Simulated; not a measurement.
# Au12S10Cs8, RPBE: a self-consistent calculation at fixed positions

Program: an electronic-structure code (development build), plane waves with its own PAW datasets. The cell is a slab in vacuum. It was generated, and needn't be a real material.

## Input

Lengths are in Å, energies in eV and positions fractional. Keys for the starting density, mixing and convergence are left out.

```yaml
crystal:
  lattice:
    - [11.56421, 0.0, 0.0]
    - [-4.722347, -9.340435, 0.0]
    - [0.0, 0.0, 19.381917]
  atoms:
    - { symbol: Au, position: [0.625792, 0.51666, 0.096529] }
    - { symbol: Au, position: [0.356745, 0.356316, 0.311358] }
    - { symbol: Au, position: [0.430613, 0.161882, 0.031135] }
    - { symbol: Au, position: [0.186916, 0.040841, 0.259228] }
    - { symbol: Au, position: [0.726922, 0.22447, 0.109207] }
    - { symbol: Au, position: [0.445769, 0.087498, 0.352166] }
    - { symbol: Au, position: [0.492815, 0.668324, 0.052217] }
    - { symbol: Au, position: [0.21937, 0.543188, 0.281088] }
    - { symbol: Au, position: [0.949071, 0.335536, 0.192888] }
    - { symbol: Au, position: [0.713538, 0.20902, 0.431876] }
    - { symbol: Au, position: [0.045999, 0.701348, 0.203919] }
    - { symbol: Au, position: [0.822691, 0.611413, 0.450912] }
    - { symbol: S, position: [0.717142, 0.744533, 0.033785] }
    - { symbol: S, position: [0.47368, 0.628231, 0.27211] }
    - { symbol: S, position: [0.098238, 0.930217, 0.152974] }
    - { symbol: S, position: [0.818708, 0.80485, 0.387786] }
    - { symbol: S, position: [0.897694, 0.200263, 0.100092] }
    - { symbol: S, position: [0.652948, 0.057259, 0.326553] }
    - { symbol: Cs, position: [0.79678, 0.898894, 0.202666] }
    - { symbol: Cs, position: [0.518778, 0.744377, 0.448617] }
    - { symbol: Cs, position: [0.943711, 0.568824, 0.031451] }
    - { symbol: Cs, position: [0.707952, 0.447404, 0.2729] }
    - { symbol: Cs, position: [0.263081, 0.329891, 0.126231] }
    - { symbol: Cs, position: [2.7e-05, 0.198766, 0.362991] }
    - { symbol: Cs, position: [0.399645, 0.886253, 0.159196] }
    - { symbol: Cs, position: [0.148214, 0.776797, 0.407533] }
    - { symbol: S, position: [0.304637, 0.658806, 0.051643] }
    - { symbol: S, position: [0.015042, 0.498272, 0.270979] }
    - { symbol: S, position: [0.536023, 0.272076, 0.11548] }
    - { symbol: S, position: [0.273841, 0.118911, 0.363517] }
kpoints:
  mp_grid: { grid: [2, 2, 1], shift: [0.0, 0.0, 0.0] }
magnetization:
  spin_polarized: false
scf:
  occupations: { method: fermi_dirac }
  lower_state_search: "off"
hamiltonian:
  pseudopotentials: { kind: paw }
  xc: rpbe
basis:
  ecutwfc: 420
```

## Result

- Free energy: -212471.8510 eV per cell, -7082.3950 eV per atom (its zero depends on the PAW datasets)
- Energy extrapolated to zero smearing: -212471.6648 eV per cell
- Valence electrons: 360
- k-points at the start of the run: 4
- Spin: not polarised

Electrons near each atom are the smooth valence density's integral over a sphere (radii in Å: Au 1.40, S 1.32, Cs 1.40). The spheres may overlap, only waves up to 11 Å⁻¹ are summed, and the values aren't ionic charges.

| Atom | Electrons |
|---|---|
| Au 1 | 17.89 |
| Au 2 | 17.74 |
| Au 3 | 17.98 |
| Au 4 | 17.99 |
| Au 5 | 18.08 |
| Au 6 | 17.93 |
| Au 7 | 18.06 |
| Au 8 | 17.90 |
| Au 9 | 18.24 |
| Au 10 | 17.68 |
| Au 11 | 17.87 |
| Au 12 | 17.72 |
| S 13 | 5.27 |
| S 14 | 5.12 |
| S 15 | 5.35 |
| S 16 | 5.19 |
| S 17 | 5.78 |
| S 18 | 5.17 |
| Cs 19 | 6.70 |
| Cs 20 | 6.68 |
| Cs 21 | 6.69 |
| Cs 22 | 6.70 |
| Cs 23 | 6.71 |
| Cs 24 | 6.70 |
| Cs 25 | 6.73 |
| Cs 26 | 6.70 |
| S 27 | 5.48 |
| S 28 | 5.86 |
| S 29 | 5.81 |
| S 30 | 5.72 |

Long-wave Fourier components of the smooth valence density, as the integral over the cell of the density times exp(-iG·r), in electrons:

| h k l | d, Å | Re | Im |
|---|---|---|---|
| 0 0 1 | 19.382 | 30.9 | -238 |
| 1 0 0 | 10.320 | -25.1 | 6.78 |
| 0 0 2 | 9.691 | -19.9 | -14.8 |
| 0 1 0 | 9.340 | -31.9 | -25.6 |
| 1 -1 0 | 9.329 | -23.4 | -36.8 |
| 1 0 1 | 9.109 | -41.3 | -5.31 |
| 1 0 -1 | 9.109 | -4.53 | 1.89 |
| 0 1 1 | 8.414 | -46.4 | 15.7 |
| 0 1 -1 | 8.414 | 5.92 | -19.5 |
| 1 -1 1 | 8.406 | -12.2 | 23.5 |
| 1 -1 -1 | 8.406 | 23.5 | -9.10 |
| 1 0 2 | 7.064 | -28.7 | 57.1 |
| 1 0 -2 | 7.064 | -71.7 | 64.6 |
| 0 1 2 | 6.725 | 2.09 | 40.6 |

This state isn't known to be the ground state.
